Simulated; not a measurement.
# CaF6Ti, HSE06: a self-consistent calculation at fixed positions

Program: an electronic-structure code (development build), plane waves with its own PAW datasets. The cell is strained, with displaced atoms. It was generated, and needn't be a real material.

## Input

Lengths are in Å, energies in eV and positions fractional. Keys for the starting density, mixing and convergence are left out.

```yaml
crystal:
  lattice:
    - [2.929215, 1.750749, 4.751027]
    - [-2.887878, 1.739126, 4.729823]
    - [-2.918612, -5.170078, -0.035547]
  atoms:
    - { symbol: Ca, position: [0.992251, 0.514143, 0.502269] }
    - { symbol: F, position: [0.491479, 0.685419, 0.267595] }
    - { symbol: F, position: [0.977738, 0.217942, 0.727146] }
    - { symbol: F, position: [0.940721, 0.233615, 0.239389] }
    - { symbol: F, position: [0.51128, 0.287313, 0.773275] }
    - { symbol: F, position: [0.035239, 0.786262, 0.757852] }
    - { symbol: F, position: [0.063645, 0.767208, 0.288913] }
    - { symbol: Ti, position: [0.991895, 0.989834, 0.003383] }
kpoints:
  mp_grid: { grid: [3, 2, 2], shift: [0, 0, 0] }
magnetization:
  spin_polarized: false
scf:
  occupations: { method: cold, width: 0.0334 }
hamiltonian:
  pseudopotentials: { kind: paw }
  xc: hse06
basis:
  ecutwfc: 420
```

## Result

The hybrid ran on the mesh above. Its free energy and density were then corrected to a 5×4×4 mesh, by adding the change that a PBE run showed between the two meshes.

- Free energy: -9176.2891 eV per cell, -1147.0361 eV per atom (its zero depends on the PAW datasets)
- Valence electrons: 64
- k-points at the start of the run: 8
- Spin: not polarised

Electrons near each atom are the smooth valence density's integral over a sphere (radii in Å: Ca 1.40, F 0.96, Ti 1.40). The spheres may overlap, only waves up to 11 Å⁻¹ are summed, and the values aren't ionic charges.

| Atom | Electrons |
|---|---|
| Ca 1 | 8.66 |
| F 2 | 6.74 |
| F 3 | 6.72 |
| F 4 | 6.73 |
| F 5 | 6.74 |
| F 6 | 6.76 |
| F 7 | 6.75 |
| Ti 8 | 11.21 |

Long-wave Fourier components of the smooth valence density, as its integral over the cell times exp(-iG·r), in electrons:

| h k l | d, Å | Re | Im |
|---|---|---|---|
| 0 0 1 | 4.838 | 0.02 | 0.02 |
| 1 0 -1 | 4.797 | 0.01 | -0.08 |
| 0 1 0 | 4.764 | 1.59 | 0.74 |
| 1 1 0 | 4.732 | 17.5 | 1.20 |
| 1 1 -1 | 4.195 | 26.2 | 3.84 |
| 1 0 0 | 4.123 | 26.6 | 0.21 |
| 0 1 1 | 4.108 | 26.6 | -0.24 |
| 1 0 -2 | 2.968 | 1.29 | 3.45 |
| 0 1 -1 | 2.958 | 2.03 | -3.91 |
| 2 1 -1 | 2.924 | 1.40 | 1.67 |
| 1 1 1 | 2.912 | 1.65 | -0.54 |
| 1 -1 -1 | 2.909 | 1.67 | -2.21 |
| 1 2 0 | 2.903 | 2.52 | 2.61 |
| 1 1 -2 | 2.545 | -5.88 | -0.06 |

This state isn't known to be the ground state.
